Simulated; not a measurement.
# C2F3H2, a composed functional: a self-consistent calculation at fixed positions

Program: an electronic-structure code (development build), plane waves with its own PAW datasets. The system is an isolated atom, molecule or cluster in a periodic box.

## Input

Lengths are in Å, energies in eV and positions fractional. Keys for the starting density, mixing and convergence are left out.

```yaml
crystal:
  lattice:
    - [11.728215, 0.0, 0.0]
    - [0.0, 11.489518, 0.0]
    - [0.0, 0.0, 11.385898]
  atoms:
    - { symbol: C, position: [0.478766844, 0.541491478, 0.482519576], spin: 0.0 }
    - { symbol: C, position: [0.518434188, 0.417813268, 0.508052949], spin: 1.0 }
    - { symbol: F, position: [0.569798081, 0.603918399, 0.43282324], spin: 0.0 }
    - { symbol: F, position: [0.453055297, 0.595730705, 0.579507182], spin: 0.0 }
    - { symbol: F, position: [0.392158595, 0.537852336, 0.406804514], spin: 0.0 }
    - { symbol: H, position: [0.607841405, 0.41364535, 0.52488517], spin: 0.0 }
    - { symbol: H, position: [0.476417368, 0.396081601, 0.593195486], spin: 0.0 }
kpoints:
  mp_grid: { grid: [1, 1, 1], shift: [0.0, 0.0, 0.0] }
magnetization:
  spin_polarized: true
scf:
  occupations: { method: cold, width: 0.012 }
hamiltonian:
  pseudopotentials: { kind: paw }
  xc: { exchange: { slater: 0.33, rpw86: 0.67 }, correlation: lyp }
basis:
  ecutwfc: 420
```

## Result

- Free energy: -2943.6652 eV per cell, -420.5236 eV per atom (its zero depends on the PAW datasets)
- Energy extrapolated to zero smearing: -2943.6652 eV per cell
- Valence electrons: 31
- k-points at the start of the run: 1
- Spin: collinear
- Total spin moment of the cell: about 1.0 μB

Electrons near each atom are the smooth valence density's integral over a sphere (radii in Å: C 1.06, F 0.96, H 0.66). The spheres may overlap, only waves up to 11 Å⁻¹ are summed, and the values aren't ionic charges. The spin moments are the program's own, from other spheres that don't overlap.

| Atom | Electrons | Spin moment, μB |
|---|---|---|
| C 1 | 5.71 | 0.00 |
| C 2 | 4.24 | 0.17 |
| F 3 | 6.78 | 0.01 |
| F 4 | 6.87 | 0.03 |
| F 5 | 6.84 | 0.01 |
| H 6 | 0.89 | 0.00 |
| H 7 | 0.83 | 0.00 |

Long-wave Fourier components of the smooth valence density, as its integral over the cell times exp(-iG·r), in electrons:

| h k l | d, Å | Re | Im |
|---|---|---|---|
| 1 0 0 | 11.728 | -27.4 | -3.00 |
| 0 1 0 | 11.489 | -26.4 | 7.79 |
| 0 0 1 | 11.386 | -27.3 | -2.97 |
| 1 1 0 | 8.207 | 24.1 | -3.68 |
| 1 -1 0 | 8.207 | 22.4 | 10.0 |
| 1 0 1 | 8.169 | 24.0 | 4.19 |
| 1 0 -1 | 8.169 | 24.6 | 0.25 |
| 0 1 1 | 8.087 | 24.5 | -3.72 |
| 0 1 -1 | 8.087 | 21.9 | -9.54 |
| 1 1 1 | 6.658 | -21.6 | 2.13 |
| 1 1 -1 | 6.658 | -20.9 | 4.71 |
| 1 -1 1 | 6.658 | -18.2 | -10.9 |
| 1 -1 -1 | 6.658 | -21.4 | -5.56 |
| 2 0 0 | 5.864 | 18.5 | 4.41 |

This state isn't known to be the ground state.
